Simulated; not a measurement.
# Rb2Al2F8, PBE: a self-consistent calculation at fixed positions

Program: an electronic-structure code (development build), plane waves with its own PAW datasets. The cell is a slab in vacuum. It was generated, and needn't be a real material.

## Input

Lengths are in Å, energies in eV and positions fractional. Keys for the starting density, mixing and convergence are left out.

```yaml
crystal:
  lattice:
    - [3.65861, 0.0, 0.0]
    - [0.036276, -6.344344, 0.0]
    - [0.0, 0.0, 22.61385188]
  atoms:
    - { symbol: Rb, position: [0.502093, 0.487646, 0.37773903] }
    - { symbol: Rb, position: [0.487022, 0.475573, 0.54281554] }
    - { symbol: Al, position: [0.975296, 0.006024, 0.4593281] }
    - { symbol: Al, position: [0.967924, 0.996761, 0.62412419] }
    - { symbol: F, position: [0.498349, 0.012283, 0.46280109] }
    - { symbol: F, position: [0.497475, 0.999935, 0.62185628] }
    - { symbol: F, position: [0.020784, 0.993843, 0.37587582] }
    - { symbol: F, position: [0.977325, 0.013178, 0.54368133] }
    - { symbol: F, position: [0.980953, 0.257539, 0.45909183] }
    - { symbol: F, position: [0.018088, 0.266424, 0.61779138] }
    - { symbol: F, position: [0.995464, 0.71651, 0.45488303] }
    - { symbol: F, position: [0.993281, 0.709781, 0.61777503] }
kpoints:
  mp_grid: { grid: [5, 3, 1], shift: [0.0, 0.5, 0.0] }
magnetization:
  spin_polarized: false
scf:
  occupations: { method: fermi_dirac }
  lower_state_search: "off"
hamiltonian:
  pseudopotentials: { kind: paw }
  xc: pbe
efield:
  axis: 3
  dipole_correction: true
  amplitude: 0.295
basis:
  ecutwfc: 420
```

## Result

- Free energy: -14091.2484 eV per cell, -1174.2707 eV per atom (its zero depends on the PAW datasets)
- Energy extrapolated to zero smearing: -14091.2484 eV per cell
- Valence electrons: 80
- k-points at the start of the run: 8
- Spin: not polarised

Electrons near each atom are the smooth valence density's integral over a sphere (radii in Å: Rb 1.40, Al 1.40, F 0.96). The spheres may overlap, only waves up to 11 Å⁻¹ are summed, and the values aren't ionic charges.

| Atom | Electrons |
|---|---|
| Rb 1 | 7.43 |
| Rb 2 | 7.46 |
| Al 3 | 5.03 |
| Al 4 | 4.23 |
| F 5 | 6.83 |
| F 6 | 6.80 |
| F 7 | 6.71 |
| F 8 | 6.81 |
| F 9 | 6.84 |
| F 10 | 6.76 |
| F 11 | 6.74 |
| F 12 | 6.72 |

Long-wave Fourier components of the smooth valence density, as its integral over the cell times exp(-iG·r), in electrons:

| h k l | d, Å | Re | Im |
|---|---|---|---|
| 0 0 1 | 22.614 | -67.1 | 3.36 |
| 0 0 2 | 11.307 | 35.5 | -4.31 |
| 0 0 3 | 7.538 | -1.96 | 1.62 |
| 0 1 0 | 6.344 | 12.1 | -2.79 |
| 0 1 1 | 6.109 | -9.86 | 5.05 |
| 0 1 -1 | 6.109 | -10.6 | 0.19 |
| 0 0 4 | 5.654 | -17.7 | 4.09 |
| 0 1 2 | 5.533 | 4.91 | -4.92 |
| 0 1 -2 | 5.533 | 6.27 | 0.55 |
| 0 1 3 | 4.854 | 0.23 | 2.04 |
| 0 1 -3 | 4.854 | -1.63 | 1.31 |
| 0 0 5 | 4.523 | 17.9 | -10.5 |
| 0 1 4 | 4.221 | -3.06 | 2.01 |
| 0 1 -4 | 4.221 | -1.03 | -4.55 |

This state isn't known to be the ground state.
